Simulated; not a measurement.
# Ba2WO6Fe, PBE: a self-consistent calculation at fixed positions

Program: an electronic-structure code (development build), plane waves with its own PAW datasets. The cell is strained, with displaced atoms. It was generated, and needn't be a real material.

## Input

Lengths are in Å, energies in eV and positions fractional. Keys for the starting density, mixing and convergence are left out.

```yaml
crystal:
  lattice:
    - [-0.001766, 4.025337, 4.046973]
    - [3.994678, -0.014136, 4.059343]
    - [3.967755, 4.010784, 0.012787]
  atoms:
    - { symbol: Ba, position: [0.250966, 0.249659, 0.279696] }
    - { symbol: Ba, position: [0.734354, 0.740545, 0.754218] }
    - { symbol: W, position: [0.028946, 0.970772, 0.979757] }
    - { symbol: O, position: [0.756401, 0.24112, 0.212624] }
    - { symbol: O, position: [0.208508, 0.792677, 0.236712] }
    - { symbol: O, position: [0.234848, 0.768576, 0.750015] }
    - { symbol: O, position: [0.777253, 0.217239, 0.805556] }
    - { symbol: O, position: [0.243114, 0.213107, 0.759564] }
    - { symbol: O, position: [0.793543, 0.741641, 0.248097] }
    - { symbol: Fe, position: [0.504022, 0.498032, 0.495118] }
kpoints:
  mp_grid: { grid: [4, 4, 4], shift: [0.5, 0.0, 0.5] }
magnetization:
  spin_polarized: false
scf:
  occupations: { method: fermi_dirac, width: 0.029 }
hamiltonian:
  pseudopotentials: { kind: paw }
  xc: pbe
basis:
  ecutwfc: 420
```

## Result

- Free energy: -30173.5838 eV per cell, -3017.3584 eV per atom (its zero depends on the PAW datasets)
- Energy extrapolated to zero smearing: -30173.5834 eV per cell
- Valence electrons: 86
- k-points at the start of the run: 32
- Spin: not polarised

Electrons near each atom are the smooth valence density's integral over a sphere (radii in Å: Ba 1.40, W 1.40, O 0.95, Fe 1.40). The spheres may overlap, only waves up to 11 Å⁻¹ are summed, and the values aren't ionic charges.

| Atom | Electrons |
|---|---|
| Ba 1 | 7.45 |
| Ba 2 | 7.43 |
| W 3 | 14.89 |
| O 4 | 5.71 |
| O 5 | 5.83 |
| O 6 | 5.91 |
| O 7 | 5.87 |
| O 8 | 5.80 |
| O 9 | 5.77 |
| Fe 10 | 15.38 |

Long-wave Fourier components of the smooth valence density, as its integral over the cell times exp(-iG·r), in electrons:

| h k l | d, Å | Re | Im |
|---|---|---|---|
| 0 1 0 | 4.660 | 0.47 | 1.59 |
| 1 0 0 | 4.641 | 0.50 | -1.48 |
| 1 1 1 | 4.638 | 4.26 | 0.82 |
| 0 0 1 | 4.618 | -0.55 | 0.66 |
| 1 1 0 | 4.047 | 22.4 | -1.15 |
| 1 0 1 | 4.025 | 22.9 | 1.09 |
| 0 1 1 | 3.982 | 21.6 | 2.84 |
| 2 1 1 | 2.854 | 16.5 | 2.42 |
| 0 1 -1 | 2.854 | 16.2 | -2.52 |
| 1 2 1 | 2.847 | 15.4 | -0.80 |
| 1 -1 0 | 2.841 | 15.5 | -6.06 |
| 1 0 -1 | 2.829 | 14.9 | 1.33 |
| 1 1 2 | 2.821 | 16.0 | 1.31 |
| 1 2 0 | 2.441 | -3.85 | 0.59 |

This state isn't known to be the ground state.
